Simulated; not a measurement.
# CeN, PBE with spin-orbit coupling: a self-consistent calculation at fixed positions

Program: an electronic-structure code (development build), plane waves with its own PAW datasets. The cell is strained, with displaced atoms. It was generated, and needn't be a real material.

## Input

Lengths are in Å, energies in eV and positions fractional. Keys for the starting density, mixing and convergence are left out.

```yaml
crystal:
  lattice:
    - [0.015688, 2.487278, 2.520243]
    - [2.568681, -0.096891, 2.632821]
    - [2.431132, 2.462306, 0.040659]
  atoms:
    - { symbol: Ce, position: [0.00178, 0.065396, 0.952175], spin: 1, spin_axis: [0.00443, 0.70243, 0.71174] }
    - { symbol: "N", position: [0.506425, 0.530265, 0.437601] }
kpoints:
  mp_grid: { grid: [6, 6, 6], shift: [0.5, 0.5, 0.5] }
magnetization:
  noncollinear: true
  spin_orbit: true
scf:
  occupations: { method: fermi_dirac }
hamiltonian:
  pseudopotentials: { kind: paw_fr }
  xc: pbe
basis:
  ecutwfc: 420
```

## Result

- Free energy: -6968.3915 eV per cell, -3484.1958 eV per atom (its zero depends on the PAW datasets)
- Energy extrapolated to zero smearing: -6968.3412 eV per cell
- Valence electrons: 17
- k-points at the start of the run: 216
- Spin: spinor wavefunctions, with every site's spin moment under 0.01 μB

Electrons near each atom are the smooth valence density's integral over a sphere (radii in Å: Ce 1.40, N 1.02). The spheres may overlap, only waves up to 11 Å⁻¹ are summed, and the values aren't ionic charges.

| Atom | Electrons |
|---|---|
| Ce 1 | 9.47 |
| N 2 | 4.81 |

Long-wave Fourier components of the smooth valence density, as its integral over the cell times exp(-iG·r), in electrons:

| h k l | d, Å | Re | Im |
|---|---|---|---|
| 0 1 0 | 3.047 | 0.83 | -1.21 |
| 1 1 1 | 2.895 | 0.93 | -1.07 |
| 1 0 0 | 2.873 | 0.89 | 0.09 |
| 0 0 1 | 2.833 | 0.88 | -0.04 |
| 1 1 0 | 2.552 | 5.92 | -2.02 |
| 1 0 1 | 2.520 | 5.82 | 1.93 |
| 0 1 1 | 2.487 | 5.89 | 0.26 |
| 1 2 1 | 1.837 | 2.49 | -0.50 |
| 0 1 -1 | 1.817 | 2.03 | -1.46 |
| 1 -1 0 | 1.813 | 2.39 | 0.56 |
| 2 1 1 | 1.770 | 2.21 | 0.11 |
| 1 0 -1 | 1.730 | 1.83 | -0.78 |
| 1 1 2 | 1.730 | 1.76 | 0.88 |
| 1 2 0 | 1.579 | -1.01 | 0.42 |

This state isn't known to be the ground state. An open f shell has many self-consistent states, and a run often ends in a higher one.
